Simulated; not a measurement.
# Hg2TaBr6, a composed functional: a self-consistent calculation at fixed positions

Program: an electronic-structure code (development build), plane waves with its own PAW datasets. The cell is a known structure type with other elements put in, then strained and with its atoms displaced. It was generated, and needn't be a real material.

## Input

Lengths are in Å, energies in eV and positions fractional. Keys for the starting density, mixing and convergence are left out.

```yaml
crystal:
  lattice:
    - [-0.001758, 4.971141, 4.830599]
    - [5.120642, -0.21479, 5.043631]
    - [5.111868, 5.175399, -0.206016]
  atoms:
    - { symbol: Hg, position: [0.265768, 0.256404, 0.267728] }
    - { symbol: Hg, position: [0.740407, 0.776257, 0.755949] }
    - { symbol: Ta, position: [0.985661, 0.018135, 0.003733] }
    - { symbol: Br, position: [0.761375, 0.238905, 0.236228] }
    - { symbol: Br, position: [0.231812, 0.752256, 0.224447] }
    - { symbol: Br, position: [0.226153, 0.797212, 0.77962] }
    - { symbol: Br, position: [0.745308, 0.257531, 0.777527] }
    - { symbol: Br, position: [0.19919, 0.237274, 0.79515] }
    - { symbol: Br, position: [0.760692, 0.784312, 0.238464] }
kpoints:
  mp_grid: { grid: [3, 3, 3], shift: [0.0, 0.0, 0.0] }
magnetization:
  spin_polarized: false
scf:
  occupations: { method: fermi_dirac, width: 0.051 }
  lower_state_search: "off"
hamiltonian:
  pseudopotentials: { kind: paw }
  xc: { exchange: { pbe: 0.89, slater: 0.11 }, correlation: vwn5 }
basis:
  ecutwfc: 420
```

## Result

- Free energy: -54571.2146 eV per cell, -6063.4683 eV per atom (its zero depends on the PAW datasets)
- Energy extrapolated to zero smearing: -54571.1882 eV per cell
- Valence electrons: 95
- k-points at the start of the run: 14
- Spin: not polarised

Electrons near each atom are the smooth valence density's integral over a sphere (radii in Å: Hg 1.40, Ta 1.40, Br 1.40). The spheres may overlap, only waves up to 11 Å⁻¹ are summed, and the values aren't ionic charges.

| Atom | Electrons |
|---|---|
| Hg 1 | 18.43 |
| Hg 2 | 18.43 |
| Ta 3 | 11.98 |
| Br 4 | 6.28 |
| Br 5 | 6.20 |
| Br 6 | 6.32 |
| Br 7 | 6.21 |
| Br 8 | 6.43 |
| Br 9 | 6.28 |

Long-wave Fourier components of the smooth valence density, as its integral over the cell times exp(-iG·r), in electrons:

| h k l | d, Å | Re | Im |
|---|---|---|---|
| 0 1 0 | 6.067 | 16.3 | -1.72 |
| 0 0 1 | 6.054 | 14.7 | -0.48 |
| 1 0 0 | 5.739 | 11.4 | 1.38 |
| 1 1 1 | 5.736 | 18.7 | -1.11 |
| 1 0 1 | 5.168 | -12.8 | 3.22 |
| 0 1 1 | 5.117 | -12.6 | 3.98 |
| 1 1 0 | 5.027 | -12.5 | 2.91 |
| 0 1 -1 | 3.761 | 29.6 | -2.16 |
| 1 -1 0 | 3.640 | 28.6 | 3.52 |
| 1 1 2 | 3.632 | 28.8 | -8.31 |
| 1 2 1 | 3.588 | 28.3 | -7.16 |
| 1 0 -1 | 3.584 | 29.4 | 0.76 |
| 2 1 1 | 3.465 | 28.0 | -7.47 |
| 1 -1 1 | 3.181 | 2.80 | 1.30 |

This state isn't known to be the ground state.
